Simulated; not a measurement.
# Os4Ti4H4Cr2, PBE: a self-consistent calculation at fixed positions

Program: an electronic-structure code (development build), plane waves with its own PAW datasets. The cell is a stack of two films. It was generated, and needn't be a real material.

## Input

Lengths are in Å, energies in eV and positions fractional. Keys for the starting density, mixing and convergence are left out.

```yaml
crystal:
  lattice:
    - [2.877383, -0.029745, -0.007578]
    - [-0.648111, -2.695399, -0.027368]
    - [-0.050708, 0.208138, 19.738391]
  atoms:
    - { symbol: Os, position: [0.300148, 0.210296, 0.146198] }
    - { symbol: Os, position: [0.273059, 0.178038, 0.332926] }
    - { symbol: Os, position: [0.290159, 0.178013, 0.52018] }
    - { symbol: Os, position: [0.282133, 0.207953, 0.710181] }
    - { symbol: Ti, position: [0.827996, 0.736105, 0.048823] }
    - { symbol: Ti, position: [0.783286, 0.713063, 0.236089] }
    - { symbol: Ti, position: [0.788713, 0.717934, 0.427793] }
    - { symbol: Ti, position: [0.790764, 0.698519, 0.61873] }
    - { symbol: H, position: [0.201014, 0.219296, 0.852481] }
    - { symbol: H, position: [0.85314, 0.519225, 0.948421] }
    - { symbol: H, position: [0.851859, 0.488524, 0.803316] }
    - { symbol: H, position: [0.491204, 0.83234, 0.902209] }
    - { symbol: Cr, position: [0.508252, 0.854891, 0.831394] }
    - { symbol: Cr, position: [0.173497, 0.185533, 0.924069] }
kpoints:
  mp_grid: { grid: [6, 7, 1], shift: [0.0, 0.0, 0.0] }
magnetization:
  spin_polarized: false
scf:
  occupations: { method: fermi_dirac, width: 0.0356 }
  lower_state_search: "off"
hamiltonian:
  pseudopotentials: { kind: paw }
  xc: pbe
total_charge: -1
basis:
  ecutwfc: 420
```

## Result

- Free energy: -62334.9464 eV per cell, -4452.4962 eV per atom (its zero depends on the PAW datasets)
- Energy extrapolated to zero smearing: -62334.9188 eV per cell
- Valence electrons: 145
- k-points at the start of the run: 22
- Spin: not polarised

Electrons near each atom are the smooth valence density's integral over a sphere (radii in Å: Os 1.40, Ti 1.40, H 0.66, Cr 1.40). The spheres may overlap, only waves up to 11 Å⁻¹ are summed, and the values aren't ionic charges.

| Atom | Electrons |
|---|---|
| Os 1 | 15.19 |
| Os 2 | 15.13 |
| Os 3 | 15.15 |
| Os 4 | 14.96 |
| Ti 5 | 11.15 |
| Ti 6 | 11.57 |
| Ti 7 | 11.54 |
| Ti 8 | 11.49 |
| H 9 | 0.94 |
| H 10 | 0.78 |
| H 11 | 0.70 |
| H 12 | 0.95 |
| Cr 13 | 14.51 |
| Cr 14 | 14.54 |

Long-wave Fourier components of the smooth valence density, as its integral over the cell times exp(-iG·r), in electrons:

| h k l | d, Å | Re | Im |
|---|---|---|---|
| 0 0 1 | 19.735 | -3.10 | -0.41 |
| 0 0 2 | 9.867 | -3.41 | 1.91 |
| 0 0 3 | 6.578 | -6.70 | 3.12 |
| 0 0 4 | 4.934 | -9.16 | 2.78 |
| 0 0 5 | 3.947 | -12.3 | 1.29 |
| 0 0 6 | 3.289 | 6.04 | -6.49 |
| 0 0 7 | 2.819 | -2.47 | 0.39 |
| 1 0 0 | 2.804 | -4.02 | -13.9 |
| 1 0 -1 | 2.780 | -4.16 | 4.61 |
| 1 0 1 | 2.773 | 6.82 | -8.16 |
| 1 0 -2 | 2.705 | 4.15 | 7.60 |
| 0 1 0 | 2.701 | 13.7 | -5.31 |
| 1 0 2 | 2.691 | 15.2 | -0.24 |
| 0 1 -1 | 2.684 | 1.87 | -3.76 |

This state isn't known to be the ground state.
